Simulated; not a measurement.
# Sr2Cl4O8, r2SCAN: a self-consistent calculation at fixed positions

Program: an electronic-structure code (development build), plane waves with its own PAW datasets. The cell is strained, with displaced atoms. It was generated, and needn't be a real material.

## Input

Lengths are in Å, energies in eV and positions fractional. Keys for the starting density, mixing and convergence are left out.

```yaml
crystal:
  lattice:
    - [6.073877, -0.012353, -0.020894]
    - [3.050109, -6.390736, -0.033694]
    - [0.020889, -0.021798, -5.971849]
  atoms:
    - { symbol: Sr, position: [0.2498, 0.493949, 0.757694] }
    - { symbol: Sr, position: [0.750913, 0.506536, 0.256222] }
    - { symbol: Cl, position: [0.567556, 0.851877, 0.732607] }
    - { symbol: Cl, position: [0.923606, 0.149183, 0.74948] }
    - { symbol: Cl, position: [0.430547, 0.152556, 0.255102] }
    - { symbol: Cl, position: [0.070449, 0.850827, 0.260666] }
    - { symbol: O, position: [0.48828, 0.70134, 0.900391] }
    - { symbol: O, position: [0.017151, 0.294201, 0.90167] }
    - { symbol: O, position: [0.698282, 0.294521, 0.603319] }
    - { symbol: O, position: [0.800275, 0.710854, 0.602801] }
    - { symbol: O, position: [0.503186, 0.300349, 0.107555] }
    - { symbol: O, position: [0.987674, 0.711192, 0.097029] }
    - { symbol: O, position: [0.312332, 0.712647, 0.385819] }
    - { symbol: O, position: [0.188918, 0.295087, 0.404413] }
kpoints:
  mp_grid: { grid: [4, 3, 3], shift: [0.0, 0.5, 0.5] }
magnetization:
  spin_polarized: false
scf:
  occupations: { method: fermi_dirac }
  lower_state_search: "off"
hamiltonian:
  pseudopotentials: { kind: paw }
  xc: r2scan
basis:
  ecutwfc: 500
```

## Result

- Free energy: -15984.9171 eV per cell, -1141.7798 eV per atom (its zero depends on the PAW datasets)
- Energy extrapolated to zero smearing: -15984.9171 eV per cell
- Valence electrons: 96
- k-points at the start of the run: 19
- Spin: not polarised

Electrons near each atom are the smooth valence density's integral over a sphere (radii in Å: Sr 1.40, Cl 1.28, O 0.95). The spheres may overlap, only waves up to 11 Å⁻¹ are summed, and the values aren't ionic charges.

| Atom | Electrons |
|---|---|
| Sr 1 | 8.00 |
| Sr 2 | 8.00 |
| Cl 3 | 7.18 |
| Cl 4 | 7.10 |
| Cl 5 | 7.18 |
| Cl 6 | 7.23 |
| O 7 | 5.67 |
| O 8 | 5.69 |
| O 9 | 5.79 |
| O 10 | 5.83 |
| O 11 | 5.80 |
| O 12 | 5.73 |
| O 13 | 5.81 |
| O 14 | 5.71 |

Long-wave Fourier components of the smooth valence density, as its integral over the cell times exp(-iG·r), in electrons:

| h k l | d, Å | Re | Im |
|---|---|---|---|
| 0 1 0 | 6.384 | -14.5 | 0.12 |
| 0 0 1 | 5.972 | -0.77 | -0.30 |
| 1 1 0 | 5.494 | -0.44 | -0.37 |
| 1 0 0 | 5.476 | -0.20 | -0.12 |
| 0 1 1 | 4.377 | -0.34 | 0.04 |
| 0 1 -1 | 4.346 | -1.88 | -0.09 |
| 1 1 1 | 4.062 | 6.92 | 0.71 |
| 1 0 1 | 4.042 | -5.73 | -0.87 |
| 1 0 -1 | 4.030 | 6.55 | -1.43 |
| 1 1 -1 | 4.024 | -5.63 | 1.56 |
| 1 2 0 | 3.492 | 1.16 | 0.69 |
| 1 -1 0 | 3.479 | 1.13 | 0.58 |
| 0 2 0 | 3.192 | -25.5 | 1.04 |
| 2 1 0 | 3.037 | 7.22 | 0.38 |

This state isn't known to be the ground state.
